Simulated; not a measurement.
# Li2Sm2O4, PBE: a self-consistent calculation at fixed positions

Program: an electronic-structure code (development build), plane waves with its own PAW datasets. The cell is a known structure type with other elements put in, at an estimated volume. It was generated, and needn't be a real material.

## Input

Lengths are in Å, energies in eV and positions fractional. Keys for the starting density, mixing and convergence are left out.

```yaml
crystal:
  lattice:
    - [3.12872921, 0.0, 0.0]
    - [-3.12872921, 5.41912552, 0.0]
    - [0.0, -1.80637155, 5.35948572]
  atoms:
    - { symbol: Li, position: [0.5, 0.0, 0.5] }
    - { symbol: Li, position: [0.5, 0.5, 0.5] }
    - { symbol: Sm, position: [0.0, 0.0, 0.0] }
    - { symbol: Sm, position: [0.0, 0.5, 0.0] }
    - { symbol: O, position: [0.262, 0.262, 0.786] }
    - { symbol: O, position: [0.262, 0.762, 0.786] }
    - { symbol: O, position: [0.738, 0.238, 0.214] }
    - { symbol: O, position: [0.738, 0.738, 0.214] }
kpoints:
  mp_grid: { grid: [7, 4, 4], shift: [0.5, 0.5, 0.0] }
magnetization:
  spin_polarized: true
scf:
  occupations: { method: fermi_dirac, width: 0.0944 }
hamiltonian:
  pseudopotentials: { kind: paw }
  xc: pbe
basis:
  ecutwfc: 420
```

## Result

- Free energy: -19174.9812 eV per cell, -2396.8726 eV per atom (its zero depends on the PAW datasets)
- Energy extrapolated to zero smearing: -19174.8744 eV per cell
- Valence electrons: 62
- k-points at the start of the run: 56
- Spin: collinear
- Total spin moment of the cell: about 10.0 μB

Electrons near each atom are the smooth valence density's integral over a sphere (radii in Å: Li 1.40, Sm 1.40, O 0.95). The spheres may overlap, only waves up to 11 Å⁻¹ are summed, and the values aren't ionic charges. The spin moments are the program's own, from other spheres that don't overlap.

| Atom | Electrons | Spin moment, μB |
|---|---|---|
| Li 1 | 2.69 | 0.00 |
| Li 2 | 2.69 | 0.00 |
| Sm 3 | 14.56 | 4.79 |
| Sm 4 | 14.56 | 4.79 |
| O 5 | 5.80 | -0.08 |
| O 6 | 5.80 | -0.08 |
| O 7 | 5.80 | -0.08 |
| O 8 | 5.80 | -0.08 |

Long-wave Fourier components of the smooth valence density, as its integral over the cell times exp(-iG·r), in electrons:

| h k l | d, Å | Re | Im |
|---|---|---|---|
| 0 0 1 | 5.359 | 25.8 | 0.00 |
| 0 0 2 | 2.680 | 3.93 | 0.00 |
| 0 2 -1 | 2.672 | 10.7 | 0.00 |
| 1 0 0 | 2.672 | 10.7 | 0.00 |
| 1 -2 0 | 2.672 | 10.7 | 0.00 |
| 0 2 0 | 2.568 | 2.18 | 0.00 |
| 1 0 -1 | 2.568 | 2.18 | 0.00 |
| 1 -2 1 | 2.568 | 2.18 | 0.00 |
| 0 2 -2 | 2.247 | 29.1 | 0.00 |
| 1 0 1 | 2.247 | 29.1 | 0.00 |
| 1 -2 -1 | 2.247 | 29.1 | 0.00 |
| 0 2 1 | 2.072 | 3.03 | 0.00 |
| 1 0 -2 | 2.072 | 3.03 | 0.00 |
| 1 -2 2 | 2.072 | 3.03 | 0.00 |

This state isn't known to be the ground state. An open f shell has many self-consistent states, and a run often ends in a higher one.
